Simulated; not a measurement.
# Al4Rh6Se2Ge2C2, r2SCAN: a self-consistent calculation at fixed positions

Program: an electronic-structure code (development build), plane waves with its own PAW datasets. The cell is a stack of two films. It was generated, and needn't be a real material.

## Input

Lengths are in Å, energies in eV and positions fractional. Keys for the starting density, mixing and convergence are left out.

```yaml
crystal:
  lattice:
    - [6.984947, 0.287526, 0.102718]
    - [0.133471, 3.12985, 0.006789]
    - [0.131169, 0.018676, 8.863379]
  atoms:
    - { symbol: Al, position: [0.451499, 0.52691, 0.159642] }
    - { symbol: Al, position: [0.959205, 0.021994, 0.169694] }
    - { symbol: Rh, position: [0.638024, 0.015401, 0.254698] }
    - { symbol: Rh, position: [0.763176, 0.524491, 0.066002] }
    - { symbol: Rh, position: [0.13357, 0.525217, 0.064847] }
    - { symbol: Rh, position: [0.262625, 0.017814, 0.254371] }
    - { symbol: Al, position: [0.70783, 0.506828, 0.428474] }
    - { symbol: Al, position: [0.198323, 0.515777, 0.42453] }
    - { symbol: Rh, position: [0.45465, 0.008692, 0.468185] }
    - { symbol: Rh, position: [0.959549, 0.023311, 0.392474] }
    - { symbol: Se, position: [0.675748, 0.205261, 0.68556] }
    - { symbol: Se, position: [0.438222, 0.696433, 0.880911] }
    - { symbol: Ge, position: [0.050068, 0.19762, 0.887887] }
    - { symbol: Ge, position: [0.066934, 0.689652, 0.677584] }
    - { symbol: C, position: [0.323725, 0.202136, 0.675294] }
    - { symbol: C, position: [0.794793, 0.703605, 0.884272] }
kpoints:
  mp_grid: { grid: [3, 6, 2], shift: [0.0, 0.0, 0.5] }
magnetization:
  spin_polarized: false
scf:
  occupations: { method: fermi_dirac }
  lower_state_search: "off"
hamiltonian:
  pseudopotentials: { kind: paw }
  xc: r2scan
basis:
  ecutwfc: 500
```

## Result

- Free energy: -60699.3611 eV per cell, -3793.7101 eV per atom (its zero depends on the PAW datasets)
- Energy extrapolated to zero smearing: -60699.2528 eV per cell
- Valence electrons: 182
- k-points at the start of the run: 18
- Spin: not polarised

Electrons near each atom are the smooth valence density's integral over a sphere (radii in Å: Al 1.40, Rh 1.40, Se 1.40, Ge 1.40, C 1.06). The spheres may overlap, only waves up to 11 Å⁻¹ are summed, and the values aren't ionic charges.

| Atom | Electrons |
|---|---|
| Al 1 | 4.03 |
| Al 2 | 4.96 |
| Rh 3 | 17.69 |
| Rh 4 | 17.54 |
| Rh 5 | 17.55 |
| Rh 6 | 17.73 |
| Al 7 | 3.44 |
| Al 8 | 3.62 |
| Rh 9 | 17.21 |
| Rh 10 | 17.25 |
| Se 11 | 15.10 |
| Se 12 | 15.03 |
| Ge 13 | 14.03 |
| Ge 14 | 13.16 |
| C 15 | 3.47 |
| C 16 | 3.93 |

Long-wave Fourier components of the smooth valence density, as its integral over the cell times exp(-iG·r), in electrons:

| h k l | d, Å | Re | Im |
|---|---|---|---|
| 0 0 1 | 8.861 | 8.83 | -14.2 |
| 1 0 0 | 6.964 | 3.82 | -1.69 |
| 1 0 1 | 5.555 | 10.4 | 0.98 |
| 1 0 -1 | 5.399 | 12.1 | -3.53 |
| 0 0 2 | 4.430 | -7.74 | 6.39 |
| 1 0 2 | 3.788 | 15.0 | -4.88 |
| 1 0 -2 | 3.689 | -2.11 | 1.81 |
| 2 0 0 | 3.482 | 6.81 | -19.2 |
| 2 0 1 | 3.273 | -12.9 | 7.88 |
| 2 0 -1 | 3.209 | -18.2 | -26.5 |
| 0 1 0 | 3.122 | 20.1 | -1.36 |
| 0 0 3 | 2.954 | 12.4 | -3.10 |
| 0 1 1 | 2.947 | -39.1 | -13.7 |
| 0 1 -1 | 2.942 | -37.1 | 29.8 |

This state isn't known to be the ground state.
